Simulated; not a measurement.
# O4Tl2B2, a composed functional: a self-consistent calculation at fixed positions

Program: an electronic-structure code (development build), plane waves with its own PAW datasets. The cell is a known structure type with other elements put in, then strained and with its atoms displaced. It was generated, and needn't be a real material.

## Input

Lengths are in Å, energies in eV and positions fractional. Keys for the starting density, mixing and convergence are left out.

```yaml
crystal:
  lattice:
    - [2.66221, 4.582671, -0.009393]
    - [-2.656945, 4.579631, -0.029244]
    - [-2.641643, 1.506359, 4.520048]
  atoms:
    - { symbol: O, position: [0.491421, 0.507209, 0.001332] }
    - { symbol: O, position: [0.002305, 0.496622, 0.004018] }
    - { symbol: O, position: [0.49966, 0.9972, 0.007302] }
    - { symbol: O, position: [0.514949, 0.986545, 0.514918] }
    - { symbol: Tl, position: [0.126309, 0.755888, 0.369813] }
    - { symbol: Tl, position: [0.874371, 0.257378, 0.631889] }
    - { symbol: B, position: [0.369745, 0.251432, 0.141077] }
    - { symbol: B, position: [0.62492, 0.760954, 0.860759] }
kpoints:
  mp_grid: { grid: [4, 5, 4], shift: [0.0, 0.5, 0.5] }
magnetization:
  spin_polarized: false
scf:
  occupations: { method: fermi_dirac, width: 0.0119 }
  lower_state_search: "off"
hamiltonian:
  pseudopotentials: { kind: paw }
  xc:
    exchange: { pbe: { weight: 1.0, kappa: 0.632, mu: 0.2348 } }
    correlation: pbe
basis:
  ecutwfc: 420
```

## Result

- Free energy: -25503.3546 eV per cell, -3187.9193 eV per atom (its zero depends on the PAW datasets)
- Energy extrapolated to zero smearing: -25503.3546 eV per cell
- Valence electrons: 56
- k-points at the start of the run: 40
- Spin: not polarised

Electrons near each atom are the smooth valence density's integral over a sphere (radii in Å: O 0.95, Tl 1.40, B 1.15). The spheres may overlap, only waves up to 11 Å⁻¹ are summed, and the values aren't ionic charges.

| Atom | Electrons |
|---|---|
| O 1 | 5.67 |
| O 2 | 5.70 |
| O 3 | 5.66 |
| O 4 | 5.70 |
| Tl 5 | 11.13 |
| Tl 6 | 11.13 |
| B 7 | 3.09 |
| B 8 | 3.21 |

Long-wave Fourier components of the smooth valence density, as its integral over the cell times exp(-iG·r), in electrons:

| h k l | d, Å | Re | Im |
|---|---|---|---|
| 0 0 1 | 4.536 | 0.19 | 0.14 |
| 1 0 0 | 4.363 | 0.04 | 0.05 |
| 1 1 0 | 4.353 | -0.03 | -0.56 |
| 0 1 1 | 4.342 | 0.46 | -0.32 |
| 0 1 0 | 3.829 | -0.04 | 0.65 |
| 1 0 -1 | 3.808 | 1.01 | -0.50 |
| 1 1 1 | 3.785 | 0.69 | -0.33 |
| 1 1 -1 | 2.742 | -14.1 | 0.55 |
| 1 0 1 | 2.739 | -14.2 | -0.93 |
| 0 1 2 | 2.721 | -13.9 | 0.35 |
| 1 -1 -1 | 2.659 | 13.5 | 0.66 |
| 2 1 0 | 2.650 | 13.5 | -1.12 |
| 1 2 1 | 2.647 | 13.4 | -1.04 |
| 0 1 -1 | 2.353 | -13.8 | -0.27 |

This state isn't known to be the ground state.
